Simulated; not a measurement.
# AsBO4, PBE: a self-consistent calculation at fixed positions

Program: an electronic-structure code (development build), plane waves with its own PAW datasets. The cell is strained, with displaced atoms. It was generated, and needn't be a real material.

## Input

Lengths are in Å, energies in eV and positions fractional. Keys for the starting density, mixing and convergence are left out.

```yaml
crystal:
  lattice:
    - [-0.102871, 4.308034, -0.032302]
    - [4.482036, -0.102871, -0.016318]
    - [2.20202, 2.127203, -3.31562]
  atoms:
    - { symbol: As, position: [0.001148, 0.009525, 0.997626] }
    - { symbol: B, position: [0.755265, 0.255769, 0.496334] }
    - { symbol: O, position: [0.408074, 0.297594, 0.72089] }
    - { symbol: O, position: [0.699339, 0.116805, 0.281187] }
    - { symbol: O, position: [0.880982, 0.985759, 0.719459] }
    - { symbol: O, position: [0.030507, 0.606197, 0.274935] }
kpoints:
  mp_grid: { grid: [5, 5, 6], shift: [0.5, 0.0, 0.0] }
magnetization:
  spin_polarized: false
scf:
  occupations: { method: fermi_dirac }
  lower_state_search: "off"
hamiltonian:
  pseudopotentials: { kind: paw }
  xc: pbe
basis:
  ecutwfc: 420
```

## Result

- Free energy: -7281.0311 eV per cell, -1213.5052 eV per atom (its zero depends on the PAW datasets)
- Energy extrapolated to zero smearing: -7281.0311 eV per cell
- Valence electrons: 42
- k-points at the start of the run: 76
- Spin: not polarised

Electrons near each atom are the smooth valence density's integral over a sphere (radii in Å: As 1.40, B 1.15, O 0.95). The spheres may overlap, only waves up to 11 Å⁻¹ are summed, and the values aren't ionic charges.

| Atom | Electrons |
|---|---|
| As 1 | 17.78 |
| B 2 | 5.15 |
| O 3 | 6.08 |
| O 4 | 5.99 |
| O 5 | 6.03 |
| O 6 | 5.96 |

Long-wave Fourier components of the smooth valence density, as its integral over the cell times exp(-iG·r), in electrons:

| h k l | d, Å | Re | Im |
|---|---|---|---|
| 0 1 1 | 3.716 | 14.2 | 5.63 |
| 0 1 0 | 3.689 | 14.1 | -6.67 |
| 1 0 1 | 3.628 | 13.4 | -6.07 |
| 1 0 0 | 3.577 | 13.5 | 5.73 |
| 0 0 1 | 3.291 | 5.60 | 0.13 |
| 1 -1 0 | 3.179 | 7.95 | 0.57 |
| 1 1 1 | 3.033 | 8.32 | -0.35 |
| 1 -1 1 | 2.293 | 9.05 | 12.4 |
| 1 -1 -1 | 2.280 | 8.55 | -11.6 |
| 1 1 2 | 2.248 | 8.36 | -12.3 |
| 0 2 1 | 2.239 | -1.10 | -0.78 |
| 1 1 0 | 2.213 | 8.99 | 11.2 |
| 2 0 1 | 2.152 | -1.46 | 0.52 |
| 0 1 2 | 1.976 | 4.55 | 1.29 |

This state isn't known to be the ground state.
